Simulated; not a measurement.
# Cr2Ho2O8, PBE: a self-consistent calculation at fixed positions

Program: an electronic-structure code (development build), plane waves with its own PAW datasets. The cell is strained, with displaced atoms. It was generated, and needn't be a real material.

## Input

Lengths are in Å, energies in eV and positions fractional. Keys for the starting density, mixing and convergence are left out.

```yaml
crystal:
  lattice:
    - [-0.025842, 5.094093, -0.086061]
    - [5.029908, -0.025842, 0.075159]
    - [2.417385, 2.631052, -5.583515]
  atoms:
    - { symbol: Cr, position: [0.366224, 0.131602, 0.740979] }
    - { symbol: Cr, position: [0.620614, 0.871458, 0.248041] }
    - { symbol: Ho, position: [0.877304, 0.620832, 0.74743] }
    - { symbol: Ho, position: [0.124067, 0.376531, 0.260764] }
    - { symbol: O, position: [0.236522, 0.356234, 0.582388] }
    - { symbol: O, position: [0.85534, 0.183727, 0.091465] }
    - { symbol: O, position: [0.674557, 0.053764, 0.600899] }
    - { symbol: O, position: [0.547095, 0.697108, 0.093695] }
    - { symbol: O, position: [0.787127, 0.658152, 0.383758] }
    - { symbol: O, position: [0.145126, 0.826646, 0.895104] }
    - { symbol: O, position: [0.288798, 0.934842, 0.408678] }
    - { symbol: O, position: [0.410461, 0.286521, 0.920454] }
kpoints:
  mp_grid: { grid: [4, 4, 3], shift: [0.0, 0.5, 0.0] }
magnetization:
  spin_polarized: false
scf:
  occupations: { method: fermi_dirac }
  lower_state_search: "off"
hamiltonian:
  pseudopotentials: { kind: paw }
  xc: pbe
basis:
  ecutwfc: 420
```

## Result

- Free energy: -33937.8422 eV per cell, -2828.1535 eV per atom (its zero depends on the PAW datasets)
- Energy extrapolated to zero smearing: -33937.1111 eV per cell
- Valence electrons: 118
- k-points at the start of the run: 24
- Spin: not polarised

Electrons near each atom are the smooth valence density's integral over a sphere (radii in Å: Cr 1.40, Ho 1.40, O 0.95). The spheres may overlap, only waves up to 11 Å⁻¹ are summed, and the values aren't ionic charges.

| Atom | Electrons |
|---|---|
| Cr 1 | 17.18 |
| Cr 2 | 16.48 |
| Ho 3 | 18.91 |
| Ho 4 | 18.97 |
| O 5 | 5.83 |
| O 6 | 5.73 |
| O 7 | 5.81 |
| O 8 | 5.74 |
| O 9 | 5.79 |
| O 10 | 5.79 |
| O 11 | 5.74 |
| O 12 | 5.71 |

Long-wave Fourier components of the smooth valence density, as its integral over the cell times exp(-iG·r), in electrons:

| h k l | d, Å | Re | Im |
|---|---|---|---|
| 0 0 1 | 5.574 | -1.54 | -0.75 |
| 1 0 1 | 4.692 | -1.62 | 1.83 |
| 0 1 0 | 4.636 | -3.34 | -0.01 |
| 1 0 0 | 4.573 | 3.08 | -2.64 |
| 0 1 1 | 4.533 | -1.03 | 1.34 |
| 1 -1 0 | 3.595 | 2.55 | -0.31 |
| 1 1 1 | 3.561 | 0.89 | -1.61 |
| 1 -1 1 | 3.085 | 48.5 | 0.33 |
| 1 0 2 | 3.051 | 1.21 | 2.31 |
| 0 1 -1 | 3.032 | -1.43 | -0.53 |
| 1 1 2 | 3.004 | 47.6 | 0.66 |
| 1 1 0 | 2.997 | -45.8 | -0.28 |
| 1 -1 -1 | 2.960 | -44.2 | 0.78 |
| 1 0 -1 | 2.954 | -2.05 | 0.95 |

This state isn't known to be the ground state.
